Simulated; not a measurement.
# Bi2O4ClGd, PBE: a self-consistent calculation at fixed positions

Program: an electronic-structure code (development build), plane waves with its own PAW datasets. The cell is strained, with displaced atoms. It was generated, and needn't be a real material.

## Input

Lengths are in Å, energies in eV and positions fractional. Keys for the starting density, mixing and convergence are left out.

```yaml
crystal:
  lattice:
    - [3.966321, 0.001303, -0.007071]
    - [0.001303, 3.960803, 0.006107]
    - [-0.016278, 0.014057, 9.11356]
  atoms:
    - { symbol: Bi, position: [0.482936, 0.491249, 0.719263] }
    - { symbol: Bi, position: [0.505364, 0.515564, 0.280053] }
    - { symbol: O, position: [0.540999, 0.993207, 0.831246] }
    - { symbol: O, position: [0.004685, 0.501168, 0.835685] }
    - { symbol: O, position: [0.447914, 0.010529, 0.172568] }
    - { symbol: O, position: [0.034195, 0.491085, 0.158536] }
    - { symbol: Cl, position: [0.00925, 0.997252, 0.497047] }
    - { symbol: Gd, position: [0.023233, 0.007762, 0.001877] }
kpoints:
  mp_grid: { grid: [5, 5, 2], shift: [0.0, 0.0, 0.5] }
magnetization:
  spin_polarized: true
scf:
  occupations: { method: fermi_dirac, width: 0.0522 }
hamiltonian:
  pseudopotentials: { kind: paw }
  xc: pbe
basis:
  ecutwfc: 420
```

## Result

- Free energy: -37480.0113 eV per cell, -4685.0014 eV per atom (its zero depends on the PAW datasets)
- Energy extrapolated to zero smearing: -37480.0113 eV per cell
- Valence electrons: 79
- k-points at the start of the run: 25
- Spin: collinear
- Total spin moment of the cell: about 7.0 μB

Electrons near each atom are the smooth valence density's integral over a sphere (radii in Å: Bi 1.40, O 0.95, Cl 1.28, Gd 1.40). The spheres may overlap, only waves up to 11 Å⁻¹ are summed, and the values aren't ionic charges. The spin moments are the program's own, from other spheres that don't overlap.

| Atom | Electrons | Spin moment, μB |
|---|---|---|
| Bi 1 | 12.70 | 0.00 |
| Bi 2 | 12.71 | 0.00 |
| O 3 | 5.66 | 0.00 |
| O 4 | 5.66 | 0.01 |
| O 5 | 5.69 | 0.01 |
| O 6 | 5.67 | 0.01 |
| Cl 7 | 6.17 | 0.00 |
| Gd 8 | 15.65 | 6.79 |

Long-wave Fourier components of the smooth valence density, as its integral over the cell times exp(-iG·r), in electrons:

| h k l | d, Å | Re | Im |
|---|---|---|---|
| 0 0 1 | 9.114 | 16.6 | -0.27 |
| 0 0 2 | 4.557 | -11.8 | -0.23 |
| 1 0 0 | 3.966 | -1.98 | -4.44 |
| 0 1 0 | 3.961 | -2.19 | -0.49 |
| 1 0 -1 | 3.642 | 13.8 | -2.17 |
| 0 1 1 | 3.637 | 11.3 | -1.32 |
| 1 0 1 | 3.632 | 9.70 | -2.18 |
| 0 1 -1 | 3.628 | 10.0 | -0.52 |
| 0 0 3 | 3.038 | -2.59 | -0.68 |
| 1 0 -2 | 2.997 | 32.4 | -0.25 |
| 0 1 2 | 2.994 | 26.3 | -0.36 |
| 1 0 2 | 2.986 | 25.5 | -0.84 |
| 0 1 -2 | 2.985 | 28.5 | -0.82 |
| 1 1 0 | 2.804 | 10.2 | -1.19 |

This state isn't known to be the ground state.
